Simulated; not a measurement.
# Cl2Tl2, r2SCAN: a self-consistent calculation at fixed positions

Program: an electronic-structure code (development build), plane waves with its own PAW datasets. The cell is a crystal's, with a point defect. It was generated, and needn't be a real material.

## Input

Lengths are in Å, energies in eV and positions fractional. Keys for the starting density, mixing and convergence are left out.

```yaml
crystal:
  lattice:
    - [3.882161, 4.8e-05, -3.876503]
    - [-0.008142, 3.826135, -0.00819]
    - [3.951371, -0.016332, 3.945713]
  atoms:
    - { symbol: Cl, position: [0.043614, 0.089967, 0.010424] }
    - { symbol: Tl, position: [0.484287, 0.102178, 0.540042] }
    - { symbol: Cl, position: [0.019792, 0.481395, 0.466974] }
    - { symbol: Tl, position: [0.538636, 0.497699, 0.024938] }
kpoints:
  mp_grid: { grid: [4, 5, 3], shift: [0.0, 0.0, 0.0] }
magnetization:
  spin_polarized: false
scf:
  occupations: { method: fermi_dirac }
  lower_state_search: "off"
hamiltonian:
  pseudopotentials: { kind: paw }
  xc: r2scan
basis:
  ecutwfc: 500
```

## Result

- Free energy: -25086.7042 eV per cell, -6271.6761 eV per atom (its zero depends on the PAW datasets)
- Energy extrapolated to zero smearing: -25086.6793 eV per cell
- Valence electrons: 40
- k-points at the start of the run: 31
- Spin: not polarised

Electrons near each atom are the smooth valence density's integral over a sphere (radii in Å: Cl 1.28, Tl 1.40). The spheres may overlap, only waves up to 11 Å⁻¹ are summed, and the values aren't ionic charges.

| Atom | Electrons |
|---|---|
| Cl 1 | 6.13 |
| Tl 2 | 11.13 |
| Cl 3 | 6.13 |
| Tl 4 | 11.13 |

Long-wave Fourier components of the smooth valence density, as its integral over the cell times exp(-iG·r), in electrons:

| h k l | d, Å | Re | Im |
|---|---|---|---|
| 0 0 1 | 5.584 | 0.31 | -0.58 |
| 1 0 0 | 5.486 | -8.79 | -0.85 |
| 1 0 1 | 3.916 | 0.31 | 0.04 |
| 1 0 -1 | 3.911 | -0.33 | 4.21 |
| 0 1 0 | 3.826 | -2.37 | -8.22 |
| 0 1 -1 | 3.165 | -6.90 | -0.62 |
| 0 1 1 | 3.147 | -5.14 | 5.67 |
| 1 1 0 | 3.138 | -0.38 | -0.59 |
| 1 -1 0 | 3.138 | 1.60 | -4.76 |
| 0 0 2 | 2.792 | 17.7 | -4.19 |
| 2 0 0 | 2.743 | 17.3 | -4.09 |
| 1 -1 1 | 2.743 | 17.3 | 0.95 |
| 1 1 -1 | 2.741 | 17.3 | -5.02 |
| 1 1 1 | 2.731 | 14.9 | -8.60 |

This state isn't known to be the ground state.
